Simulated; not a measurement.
# Ir6Zr2B8, r2SCAN: a self-consistent calculation at fixed positions

Program: an electronic-structure code (development build), plane waves with its own PAW datasets. The cell is a known structure type with other elements put in, at an estimated volume. It was generated, and needn't be a real material.

## Input

Lengths are in Å, energies in eV and positions fractional. Keys for the starting density, mixing and convergence are left out.

```yaml
crystal:
  lattice:
    - [7.56310922, 0.0, 0.0]
    - [-3.7815541, 6.54984451, 0.0]
    - [0.0, 0.0, 3.4939804]
  atoms:
    - { symbol: Ir, position: [0.0734, 0.3285, 0.25] }
    - { symbol: Ir, position: [0.7449, 0.0734, 0.75] }
    - { symbol: Ir, position: [0.6715, 0.7449, 0.25] }
    - { symbol: Ir, position: [0.9266, 0.6715, 0.75] }
    - { symbol: Ir, position: [0.2551, 0.9266, 0.25] }
    - { symbol: Ir, position: [0.3285, 0.2551, 0.75] }
    - { symbol: Zr, position: [0.3333, 0.6667, 0.75] }
    - { symbol: Zr, position: [0.6666, 0.3333, 0.25] }
    - { symbol: B, position: [0.0, 0.0, 0.0] }
    - { symbol: B, position: [0.0, 0.0, 0.5] }
    - { symbol: B, position: [0.395, 0.439, 0.25] }
    - { symbol: B, position: [0.956, 0.395, 0.75] }
    - { symbol: B, position: [0.561, 0.956, 0.25] }
    - { symbol: B, position: [0.605, 0.561, 0.75] }
    - { symbol: B, position: [0.044, 0.605, 0.25] }
    - { symbol: B, position: [0.439, 0.044, 0.75] }
kpoints:
  mp_grid: { grid: [3, 3, 5], shift: [0.0, 0.0, 0.0] }
magnetization:
  spin_polarized: false
scf:
  occupations: { method: methfessel_paxton, width: 0.0264 }
  lower_state_search: "off"
hamiltonian:
  pseudopotentials: { kind: paw }
  xc: r2scan
basis:
  ecutwfc: 500
```

## Result

- Free energy: -81343.7791 eV per cell, -5083.9862 eV per atom (its zero depends on the PAW datasets)
- Energy extrapolated to zero smearing: -81343.7788 eV per cell
- Valence electrons: 150
- k-points at the start of the run: 15
- Spin: not polarised

Electrons near each atom are the smooth valence density's integral over a sphere (radii in Å: Ir 1.40, Zr 1.40, B 1.15). The spheres may overlap, only waves up to 11 Å⁻¹ are summed, and the values aren't ionic charges.

| Atom | Electrons |
|---|---|
| Ir 1 | 16.53 |
| Ir 2 | 16.53 |
| Ir 3 | 16.53 |
| Ir 4 | 16.53 |
| Ir 5 | 16.53 |
| Ir 6 | 16.53 |
| Zr 7 | 10.20 |
| Zr 8 | 10.20 |
| B 9 | 3.13 |
| B 10 | 3.13 |
| B 11 | 3.27 |
| B 12 | 3.27 |
| B 13 | 3.27 |
| B 14 | 3.27 |
| B 15 | 3.27 |
| B 16 | 3.27 |

Long-wave Fourier components of the smooth valence density, as its integral over the cell times exp(-iG·r), in electrons:

| h k l | d, Å | Re | Im |
|---|---|---|---|
| 1 0 0 | 6.550 | 2.83 | 0.00 |
| 0 1 0 | 6.550 | 2.84 | 0.00 |
| 1 -1 0 | 6.550 | 2.83 | 0.00 |
| 1 1 0 | 3.782 | -15.8 | 0.00 |
| 2 -1 0 | 3.782 | -15.8 | 0.01 |
| 1 -2 0 | 3.782 | -15.8 | 0.00 |
| 2 0 0 | 3.275 | -18.2 | 0.00 |
| 0 2 0 | 3.275 | -18.2 | 0.00 |
| 2 -2 0 | 3.275 | -18.2 | 0.00 |
| 1 0 1 | 3.083 | -2.55 | 0.00 |
| 1 0 -1 | 3.083 | 2.55 | 0.00 |
| 0 1 1 | 3.083 | 2.55 | 0.00 |
| 0 1 -1 | 3.083 | -2.55 | 0.00 |
| 1 -1 1 | 3.083 | 2.55 | 0.00 |

This state isn't known to be the ground state.
